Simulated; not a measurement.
# Cu2Co2Se4, PBE: a self-consistent calculation at fixed positions

Program: an electronic-structure code (development build), plane waves with its own PAW datasets. The cell is a known structure type with other elements put in, at an estimated volume. It was generated, and needn't be a real material.

## Input

Lengths are in Å, energies in eV and positions fractional. Keys for the starting density, mixing and convergence are left out.

```yaml
crystal:
  lattice:
    - [0.0, 5.50477, 0.0]
    - [5.50477, 0.0, 0.0]
    - [2.752385, 2.752385, -5.400829]
  atoms:
    - { symbol: Cu, position: [0.0, 0.0, 0.0], spin: 1, spin_axis: [0.41344, 0.41344, -0.81126] }
    - { symbol: Cu, position: [0.75, 0.25, 0.5], spin: -1, spin_axis: [0.41344, 0.41344, -0.81126] }
    - { symbol: Co, position: [0.5, 0.5, 0.0], spin: 3, spin_axis: [0.41344, 0.41344, -0.81126] }
    - { symbol: Co, position: [0.25, 0.75, 0.5], spin: -3, spin_axis: [0.41344, 0.41344, -0.81126] }
    - { symbol: Se, position: [0.375, 0.37562, 0.75] }
    - { symbol: Se, position: [0.62438, 0.125, 0.25] }
    - { symbol: Se, position: [0.875, 0.87438, 0.75] }
    - { symbol: Se, position: [0.12562, 0.625, 0.25] }
kpoints:
  mp_grid: { grid: [4, 4, 4], shift: [0.0, 0.0, 0.0] }
magnetization:
  noncollinear: true
  spin_orbit: false
scf:
  occupations: { method: gaussian, width: 0.0707 }
hamiltonian:
  pseudopotentials: { kind: paw }
  xc: pbe
basis:
  ecutwfc: 420
```

## Result

- Free energy: -45379.9776 eV per cell, -5672.4972 eV per atom (its zero depends on the PAW datasets)
- Energy extrapolated to zero smearing: -45379.9647 eV per cell
- Valence electrons: 136
- k-points at the start of the run: 13
- Spin: spinor wavefunctions
- Total spin moment of the cell: about (0.0, 0.0, 0.0) μB

Electrons near each atom are the smooth valence density's integral over a sphere (radii in Å: Cu 1.40, Co 1.39, Se 1.40). The spheres may overlap, only waves up to 11 Å⁻¹ are summed, and the values aren't ionic charges. The spin moments are the program's own, under a smooth weight round each atom that overlaps its neighbours', so an atom can show some of a neighbour's spin and they needn't add up to the total.

| Atom | Electrons | Spin moment (x, y, z), μB |
|---|---|---|
| Cu 1 | 18.70 | 0.00, 0.00, 0.01 |
| Cu 2 | 18.70 | 0.00, 0.00, -0.01 |
| Co 3 | 16.57 | 0.72, 0.72, -1.41 |
| Co 4 | 16.57 | -0.72, -0.72, 1.41 |
| Se 5 | 15.16 | 0.00, 0.00, 0.00 |
| Se 6 | 15.16 | 0.00, 0.00, 0.00 |
| Se 7 | 15.16 | 0.00, 0.00, 0.00 |
| Se 8 | 15.16 | 0.00, 0.00, 0.00 |

Long-wave Fourier components of the smooth valence density, as its integral over the cell times exp(-iG·r), in electrons:

| h k l | d, Å | Re | Im |
|---|---|---|---|
| 0 1 0 | 4.905 | 1.97 | -1.97 |
| 0 1 1 | 4.905 | 1.97 | 1.97 |
| 1 0 0 | 4.905 | 1.97 | 1.97 |
| 1 0 1 | 4.905 | 1.97 | -1.97 |
| 1 1 0 | 3.158 | 55.3 | 44.8 |
| 1 1 2 | 3.158 | 55.3 | -44.8 |
| 1 -1 1 | 3.158 | 55.3 | 44.8 |
| 1 -1 -1 | 3.158 | 55.3 | -44.8 |
| 0 1 2 | 3.013 | 2.09 | -2.09 |
| 0 1 -1 | 3.013 | 2.09 | 2.09 |
| 1 0 2 | 3.013 | 2.09 | 2.09 |
| 1 0 -1 | 3.013 | 2.09 | -2.09 |
| 0 2 1 | 2.752 | 10.9 | 0.00 |
| 2 0 1 | 2.752 | 10.9 | 0.00 |

This state isn't known to be the ground state.
